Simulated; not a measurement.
# SbMn2Eu3O6, PBE: a self-consistent calculation at fixed positions

Program: an electronic-structure code (development build), plane waves with its own PAW datasets. The cell is a known structure type with other elements put in, then strained and with its atoms displaced. It was generated, and needn't be a real material.

## Input

Lengths are in Å, energies in eV and positions fractional. Keys for the starting density, mixing and convergence are left out.

```yaml
crystal:
  lattice:
    - [2.854942, 4.764732, -0.007592]
    - [3.133541, -4.925999, 0.072499]
    - [1.962803, -0.008973, -5.824257]
  atoms:
    - { symbol: Sb, position: [0.005235, 0.004167, 0.005642] }
    - { symbol: Mn, position: [0.661346, 0.342075, 0.017868] }
    - { symbol: Mn, position: [0.33574, 0.652495, 0.999941] }
    - { symbol: Eu, position: [0.498059, 0.505558, 0.495794] }
    - { symbol: Eu, position: [0.824097, 0.169371, 0.507668] }
    - { symbol: Eu, position: [0.170073, 0.832302, 0.495489] }
    - { symbol: O, position: [0.61927, 0.93636, 0.195511] }
    - { symbol: O, position: [0.053236, 0.36785, 0.797026] }
    - { symbol: O, position: [0.367597, 0.058226, 0.794] }
    - { symbol: O, position: [0.928004, 0.637332, 0.214747] }
    - { symbol: O, position: [0.756831, 0.762184, 0.804966] }
    - { symbol: O, position: [0.236095, 0.237388, 0.199104] }
kpoints:
  mp_grid: { grid: [4, 4, 3], shift: [0.0, 0.5, 0.0] }
magnetization:
  spin_polarized: false
scf:
  occupations: { method: fermi_dirac }
  lower_state_search: "off"
hamiltonian:
  pseudopotentials: { kind: paw }
  xc: pbe
basis:
  ecutwfc: 420
```

## Result

- Free energy: -43966.6737 eV per cell, -3663.8895 eV per atom (its zero depends on the PAW datasets)
- Energy extrapolated to zero smearing: -43965.4545 eV per cell
- Valence electrons: 132
- k-points at the start of the run: 24
- Spin: not polarised

Electrons near each atom are the smooth valence density's integral over a sphere (radii in Å: Sb 1.40, Mn 1.40, Eu 1.40, O 0.95). The spheres may overlap, only waves up to 11 Å⁻¹ are summed, and the values aren't ionic charges.

| Atom | Electrons |
|---|---|
| Sb 1 | 13.42 |
| Mn 2 | 14.09 |
| Mn 3 | 14.09 |
| Eu 4 | 14.90 |
| Eu 5 | 14.88 |
| Eu 6 | 14.89 |
| O 7 | 5.62 |
| O 8 | 5.61 |
| O 9 | 5.62 |
| O 10 | 5.63 |
| O 11 | 5.60 |
| O 12 | 5.64 |

Long-wave Fourier components of the smooth valence density, as its integral over the cell times exp(-iG·r), in electrons:

| h k l | d, Å | Re | Im |
|---|---|---|---|
| 0 0 1 | 5.845 | 6.53 | -2.07 |
| 0 1 0 | 5.032 | 0.84 | 0.15 |
| 1 -1 0 | 4.839 | 3.05 | 0.15 |
| 1 0 0 | 4.785 | 0.48 | -0.14 |
| 0 1 1 | 4.442 | 0.17 | 0.11 |
| 1 0 1 | 4.311 | 1.04 | 0.60 |
| 1 -1 1 | 3.756 | 0.51 | -0.32 |
| 1 -1 -1 | 3.700 | 5.19 | 1.20 |
| 0 1 -1 | 3.394 | -2.26 | -1.52 |
| 1 0 -1 | 3.295 | -2.18 | -1.07 |
| 1 1 1 | 2.940 | -0.81 | -1.51 |
| 0 0 2 | 2.922 | 35.4 | -2.46 |
| 0 1 2 | 2.881 | -8.47 | -0.91 |
| 1 -2 0 | 2.878 | -2.86 | -2.05 |

This state isn't known to be the ground state.
